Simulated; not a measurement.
# Er2Sr2Cu2Se6, PBE: a self-consistent calculation at fixed positions

Program: an electronic-structure code (development build), plane waves with its own PAW datasets. The cell is a known structure type with other elements put in, then strained and with its atoms displaced. It was generated, and needn't be a real material.

## Input

Lengths are in Å, energies in eV and positions fractional. Keys for the starting density, mixing and convergence are left out.

```yaml
crystal:
  lattice:
    - [4.187379, 0.033497, 0.01808]
    - [2.038398, -6.857784, 0.056503]
    - [-0.046492, 0.073941, -10.605238]
  atoms:
    - { symbol: Er, position: [0.022697, 0.02695, 0.984821] }
    - { symbol: Er, position: [0.034477, 0.027363, 0.472299] }
    - { symbol: Sr, position: [0.748267, 0.517056, 0.752791] }
    - { symbol: Sr, position: [0.247551, 0.462372, 0.261491] }
    - { symbol: Cu, position: [0.488105, 0.04409, 0.7784] }
    - { symbol: Cu, position: [0.511317, 0.940213, 0.251499] }
    - { symbol: Se, position: [0.479652, 0.262943, 0.912591] }
    - { symbol: Se, position: [0.581934, 0.71088, 0.436086] }
    - { symbol: Se, position: [0.635196, 0.749443, 0.090195] }
    - { symbol: Se, position: [0.362112, 0.254942, 0.558134] }
    - { symbol: Se, position: [0.064087, 0.882783, 0.720964] }
    - { symbol: Se, position: [0.802706, 0.178877, 0.246789] }
kpoints:
  mp_grid: { grid: [5, 3, 2], shift: [0.5, 0.5, 0.5] }
magnetization:
  spin_polarized: false
scf:
  occupations: { method: fermi_dirac }
  lower_state_search: "off"
hamiltonian:
  pseudopotentials: { kind: paw }
  xc: pbe
basis:
  ecutwfc: 420
```

## Result

- Free energy: -77339.9134 eV per cell, -6444.9928 eV per atom (its zero depends on the PAW datasets)
- Energy extrapolated to zero smearing: -77339.2894 eV per cell
- Valence electrons: 198
- k-points at the start of the run: 15
- Spin: not polarised

Electrons near each atom are the smooth valence density's integral over a sphere (radii in Å: Er 1.40, Sr 1.40, Cu 1.40, Se 1.40). The spheres may overlap, only waves up to 11 Å⁻¹ are summed, and the values aren't ionic charges.

| Atom | Electrons |
|---|---|
| Er 1 | 20.01 |
| Er 2 | 20.09 |
| Sr 3 | 7.94 |
| Sr 4 | 8.07 |
| Cu 5 | 18.90 |
| Cu 6 | 18.78 |
| Se 7 | 15.46 |
| Se 8 | 15.04 |
| Se 9 | 15.18 |
| Se 10 | 15.10 |
| Se 11 | 15.16 |
| Se 12 | 15.27 |

Long-wave Fourier components of the smooth valence density, as the integral over the cell of the density times exp(-iG·r), in electrons:

| h k l | d, Å | Re | Im |
|---|---|---|---|
| 0 0 1 | 10.604 | -2.16 | -2.97 |
| 0 1 0 | 6.873 | 68.9 | -9.88 |
| 0 1 -1 | 5.805 | -7.36 | -5.79 |
| 0 1 1 | 5.731 | 15.9 | 1.34 |
| 0 0 2 | 5.302 | -6.49 | 12.6 |
| 0 1 -2 | 4.227 | -14.0 | -11.6 |
| 0 1 2 | 4.170 | 8.84 | 2.80 |
| 1 0 0 | 4.023 | -23.6 | 5.45 |
| 1 1 0 | 3.987 | 0.18 | -7.10 |
| 1 0 -1 | 3.767 | -22.8 | 7.02 |
| 1 0 1 | 3.756 | 14.2 | 17.8 |
| 1 1 -1 | 3.748 | 17.8 | 5.96 |
| 1 1 1 | 3.717 | -18.7 | 8.80 |
| 0 0 3 | 3.535 | -11.9 | -0.02 |

This state isn't known to be the ground state. Spin polarisation was switched off, and a magnetic state may lie much lower.
